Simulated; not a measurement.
# Se2CrRb, B3LYP: a self-consistent calculation at fixed positions

Program: an electronic-structure code (development build), plane waves with its own PAW datasets. The cell is a known structure type with other elements put in, then strained and with its atoms displaced. It was generated, and needn't be a real material.

## Input

Lengths are in Å, energies in eV and positions fractional. Keys for the starting density, mixing and convergence are left out.

```yaml
crystal:
  lattice:
    - [-0.019432, 3.944257, -0.013649]
    - [3.467852, -1.988959, 0.04315]
    - [-1.242334, 2.004275, -7.568535]
  atoms:
    - { symbol: Se, position: [0.734801, 0.77881, 0.18441] }
    - { symbol: Se, position: [0.300652, 0.268433, 0.812916] }
    - { symbol: Cr, position: [0.560849, 0.084681, 0.995335], spin: 3.0 }
    - { symbol: Rb, position: [0.997527, 0.42141, 0.470835] }
kpoints:
  mp_grid: { grid: [5, 5, 3], shift: [0, 0, 0] }
magnetization:
  spin_polarized: true
scf:
  occupations: { method: fermi_dirac }
hamiltonian:
  pseudopotentials: { kind: paw }
  xc: b3lyp
basis:
  ecutwfc: 420
```

## Result

- Free energy: -17623.8250 eV per cell, -4405.9562 eV per atom (its zero depends on the PAW datasets)
- Energy extrapolated to zero smearing: -17623.8249 eV per cell
- Valence electrons: 55
- k-points at the start of the run: 38
- Spin: collinear
- Total spin moment of the cell: about 3.0 μB

Electrons near each atom are the smooth valence density's integral over a sphere (radii in Å: Se 1.40, Cr 1.40, Rb 1.40). The spheres may overlap, only waves up to 11 Å⁻¹ are summed, and the values aren't ionic charges. The spin moments are the program's own, from other spheres that don't overlap.

| Atom | Electrons | Spin moment, μB |
|---|---|---|
| Se 1 | 15.13 | -0.13 |
| Se 2 | 15.08 | -0.14 |
| Cr 3 | 12.96 | 3.01 |
| Rb 4 | 7.52 | -0.01 |

Long-wave Fourier components of the smooth valence density, as its integral over the cell times exp(-iG·r), in electrons:

| h k l | d, Å | Re | Im |
|---|---|---|---|
| 0 0 1 | 7.548 | 17.1 | -0.92 |
| 0 0 2 | 3.774 | -1.84 | 2.21 |
| 1 -1 1 | 3.410 | 8.99 | -2.58 |
| 0 1 0 | 3.407 | 5.15 | -7.46 |
| 1 0 0 | 3.376 | -9.27 | 4.34 |
| 0 1 -1 | 3.326 | -8.05 | -0.54 |
| 1 -1 0 | 3.277 | 8.64 | 1.49 |
| 1 0 1 | 3.263 | 5.11 | 0.55 |
| 1 -1 2 | 2.962 | -24.0 | -2.04 |
| 1 0 -1 | 2.928 | -33.4 | 6.89 |
| 0 1 1 | 2.923 | 31.0 | -4.73 |
| 0 1 -2 | 2.776 | -11.6 | -2.94 |
| 1 0 2 | 2.719 | 12.3 | 2.49 |
| 1 -1 -1 | 2.718 | -2.49 | -3.17 |

This state isn't known to be the ground state.
